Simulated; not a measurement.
# Ga2Hf4, PBE: a self-consistent calculation at fixed positions

Program: an electronic-structure code (development build), plane waves with its own PAW datasets. The cell matches entry 1524524 of the Crystallography Open Database, at 0.972 times its volume per atom.

## Input

Lengths are in Å, energies in eV and positions fractional. Keys for the starting density, mixing and convergence are left out.

```yaml
crystal:
  lattice:
    - [0.0, 0.0, 5.243527]
    - [3.313109, -3.313109, 2.621764]
    - [3.313109, 3.313109, -2.621764]
  atoms:
    - { symbol: Ga, position: [0.25, 0.0, 0.0] }
    - { symbol: Ga, position: [0.75, 0.0, 0.0] }
    - { symbol: Hf, position: [0.66, 0.5, 0.82] }
    - { symbol: Hf, position: [0.16, 0.18, 0.5] }
    - { symbol: Hf, position: [0.34, 0.5, 0.18] }
    - { symbol: Hf, position: [0.84, 0.82, 0.5] }
kpoints:
  mp_grid: { grid: [5, 4, 4], shift: [0.5, 0.5, 0.5] }
magnetization:
  spin_polarized: false
scf:
  occupations: { method: fermi_dirac, width: 0.0117 }
  lower_state_search: "off"
hamiltonian:
  pseudopotentials: { kind: paw }
  xc: pbe
basis:
  ecutwfc: 420
```

## Result

- Free energy: -70453.7165 eV per cell, -11742.2861 eV per atom (its zero depends on the PAW datasets)
- Energy extrapolated to zero smearing: -70453.7134 eV per cell
- Valence electrons: 130
- k-points at the start of the run: 26
- Spin: not polarised

Electrons near each atom are the smooth valence density's integral over a sphere (radii in Å: Ga 1.40, Hf 1.40). The spheres may overlap, only waves up to 11 Å⁻¹ are summed, and the values aren't ionic charges.

| Atom | Electrons |
|---|---|
| Ga 1 | 12.58 |
| Ga 2 | 12.58 |
| Hf 3 | 23.96 |
| Hf 4 | 23.96 |
| Hf 5 | 23.96 |
| Hf 6 | 23.96 |

Long-wave Fourier components of the smooth valence density, as its integral over the cell times exp(-iG·r), in electrons:

| h k l | d, Å | Re | Im |
|---|---|---|---|
| 0 0 1 | 4.685 | -2.85 | 0.00 |
| 0 1 0 | 4.685 | -2.85 | 0.00 |
| 0 1 1 | 3.313 | -12.2 | 0.00 |
| 0 1 -1 | 3.313 | -12.2 | 0.00 |
| 2 1 -1 | 2.622 | 45.9 | 0.00 |
| 1 1 1 | 2.580 | 47.4 | 0.00 |
| 1 2 0 | 2.580 | -47.4 | 0.00 |
| 1 2 -1 | 2.580 | 47.4 | 0.00 |
| 1 -1 0 | 2.580 | 47.4 | 0.00 |
| 1 -1 -1 | 2.580 | -47.4 | 0.00 |
| 1 0 1 | 2.580 | -47.4 | 0.00 |
| 1 0 -2 | 2.580 | 47.4 | 0.00 |
| 1 1 -2 | 2.580 | -47.4 | 0.00 |
| 0 0 2 | 2.343 | 25.8 | 0.00 |

This state isn't known to be the ground state.
